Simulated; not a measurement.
# Ba2CoO6W, PBE: a self-consistent calculation at fixed positions

Program: an electronic-structure code (development build), plane waves with its own PAW datasets. The cell is strained, with displaced atoms. It was generated, and needn't be a real material.

## Input

Lengths are in Å, energies in eV and positions fractional. Keys for the starting density, mixing and convergence are left out.

```yaml
crystal:
  lattice:
    - [0.00321, 4.080119, 4.081178]
    - [4.073903, 0.012657, 4.071731]
    - [4.083274, 4.080043, 0.003286]
  atoms:
    - { symbol: Ba, position: [0.283747, 0.249521, 0.236431] }
    - { symbol: Ba, position: [0.752706, 0.74122, 0.750181] }
    - { symbol: Co, position: [0.005024, 0.977648, 0.013102] }
    - { symbol: O, position: [0.743941, 0.272928, 0.24898] }
    - { symbol: O, position: [0.275008, 0.741247, 0.249713] }
    - { symbol: O, position: [0.239774, 0.73981, 0.744552] }
    - { symbol: O, position: [0.730743, 0.268741, 0.742983] }
    - { symbol: O, position: [0.255738, 0.264609, 0.725585] }
    - { symbol: O, position: [0.738366, 0.721953, 0.25858] }
    - { symbol: W, position: [0.500408, 0.498733, 0.502704] }
kpoints:
  mp_grid: { grid: [4, 4, 4], shift: [0.0, 0.5, 0.0] }
magnetization:
  spin_polarized: false
scf:
  occupations: { method: fermi_dirac }
  lower_state_search: "off"
hamiltonian:
  pseudopotentials: { kind: paw }
  xc: pbe
basis:
  ecutwfc: 420
```

## Result

- Free energy: -30821.7775 eV per cell, -3082.1778 eV per atom (its zero depends on the PAW datasets)
- Energy extrapolated to zero smearing: -30821.7000 eV per cell
- Valence electrons: 87
- k-points at the start of the run: 32
- Spin: not polarised

Electrons near each atom are the smooth valence density's integral over a sphere (radii in Å: Ba 1.40, Co 1.39, O 0.95, W 1.40). The spheres may overlap, only waves up to 11 Å⁻¹ are summed, and the values aren't ionic charges.

| Atom | Electrons |
|---|---|
| Ba 1 | 7.41 |
| Ba 2 | 7.41 |
| Co 3 | 16.45 |
| O 4 | 5.69 |
| O 5 | 5.71 |
| O 6 | 5.70 |
| O 7 | 5.71 |
| O 8 | 5.69 |
| O 9 | 5.74 |
| W 10 | 13.39 |

Long-wave Fourier components of the smooth valence density, as its integral over the cell times exp(-iG·r), in electrons:

| h k l | d, Å | Re | Im |
|---|---|---|---|
| 1 1 1 | 4.713 | 2.36 | 0.30 |
| 1 0 0 | 4.708 | 1.35 | -0.30 |
| 0 0 1 | 4.708 | 3.49 | -1.08 |
| 0 1 0 | 4.694 | 0.53 | 1.96 |
| 0 1 1 | 4.077 | 23.1 | 1.04 |
| 1 1 0 | 4.075 | 23.3 | 1.48 |
| 1 0 1 | 4.074 | 23.1 | 0.39 |
| 1 1 2 | 2.886 | 16.6 | 0.09 |
| 2 1 1 | 2.885 | 16.7 | -1.17 |
| 1 0 -1 | 2.884 | 16.5 | -0.62 |
| 1 2 1 | 2.880 | 16.9 | 0.19 |
| 1 -1 0 | 2.877 | 16.6 | -4.21 |
| 0 1 -1 | 2.876 | 16.5 | 2.82 |
| 2 1 2 | 2.461 | 5.35 | -0.94 |

This state isn't known to be the ground state.
